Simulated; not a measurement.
# Zr2OsSc6, r2SCANh: a self-consistent calculation at fixed positions

Program: an electronic-structure code (development build), plane waves with its own PAW datasets. The cell is a known structure type with other elements put in, then strained and with its atoms displaced. It was generated, and needn't be a real material.

## Input

Lengths are in Å, energies in eV and positions fractional. Keys for the starting density, mixing and convergence are left out.

```yaml
crystal:
  lattice:
    - [7.047193, 0.16368, -0.049761]
    - [-3.381845, 6.293373, 0.1778]
    - [-0.02521, 0.089457, 3.722452]
  atoms:
    - { symbol: Zr, position: [0.33995, 0.664131, 0.009156] }
    - { symbol: Zr, position: [0.666997, 0.332337, 0.016043] }
    - { symbol: Os, position: [0.996831, 0.000825, 0.498066] }
    - { symbol: Sc, position: [0.623493, 0.992674, 0.502249] }
    - { symbol: Sc, position: [0.39695, 0.38577, 0.48664] }
    - { symbol: Sc, position: [0.988359, 0.605348, 0.513702] }
    - { symbol: Sc, position: [0.241056, 0.998843, 0.992012] }
    - { symbol: Sc, position: [0.762021, 0.774688, 0.997939] }
    - { symbol: Sc, position: [0.997079, 0.24437, 0.993693] }
kpoints:
  mp_grid: { grid: [2, 2, 3], shift: [0, 0, 0] }
magnetization:
  spin_polarized: false
scf:
  occupations: { method: gaussian, width: 0.272 }
hamiltonian:
  pseudopotentials: { kind: paw }
  xc: r2scanh
basis:
  ecutwfc: 500
```

## Result

The hybrid ran on the mesh above. Its free energy and density were then corrected to a 3×3×5 mesh, by adding the change that an r2SCAN run showed between the two meshes.

- Free energy: -32623.7820 eV per cell, -3624.8647 eV per atom (its zero depends on the PAW datasets)
- Valence electrons: 106
- k-points at the start of the run: 8
- Spin: not polarised

Electrons near each atom are the smooth valence density's integral over a sphere (radii in Å: Zr 1.40, Os 1.40, Sc 1.40). The spheres may overlap, only waves up to 11 Å⁻¹ are summed, and the values aren't ionic charges.

| Atom | Electrons |
|---|---|
| Zr 1 | 10.36 |
| Zr 2 | 10.40 |
| Os 3 | 15.49 |
| Sc 4 | 9.84 |
| Sc 5 | 9.76 |
| Sc 6 | 9.72 |
| Sc 7 | 9.96 |
| Sc 8 | 10.07 |
| Sc 9 | 10.02 |

Long-wave Fourier components of the smooth valence density, as its integral over the cell times exp(-iG·r), in electrons:

| h k l | d, Å | Re | Im |
|---|---|---|---|
| 0 1 0 | 6.365 | 10.0 | -0.20 |
| 1 0 0 | 6.285 | 9.46 | 2.31 |
| 1 -1 0 | 6.045 | 10.4 | 1.35 |
| 0 0 1 | 3.719 | 3.61 | -0.39 |
| 1 1 0 | 3.710 | 9.30 | 3.21 |
| 1 -2 0 | 3.563 | 11.2 | 3.55 |
| 2 -1 0 | 3.521 | 6.37 | -2.91 |
| 0 1 1 | 3.281 | -5.67 | 0.76 |
| 1 -1 -1 | 3.220 | -6.04 | 1.13 |
| 1 0 1 | 3.215 | -5.33 | 0.54 |
| 1 0 -1 | 3.186 | -5.35 | -2.74 |
| 0 2 0 | 3.182 | 6.32 | 2.19 |
| 0 1 -1 | 3.145 | -3.79 | -0.86 |
| 2 0 0 | 3.143 | 5.80 | 1.84 |

This state isn't known to be the ground state.
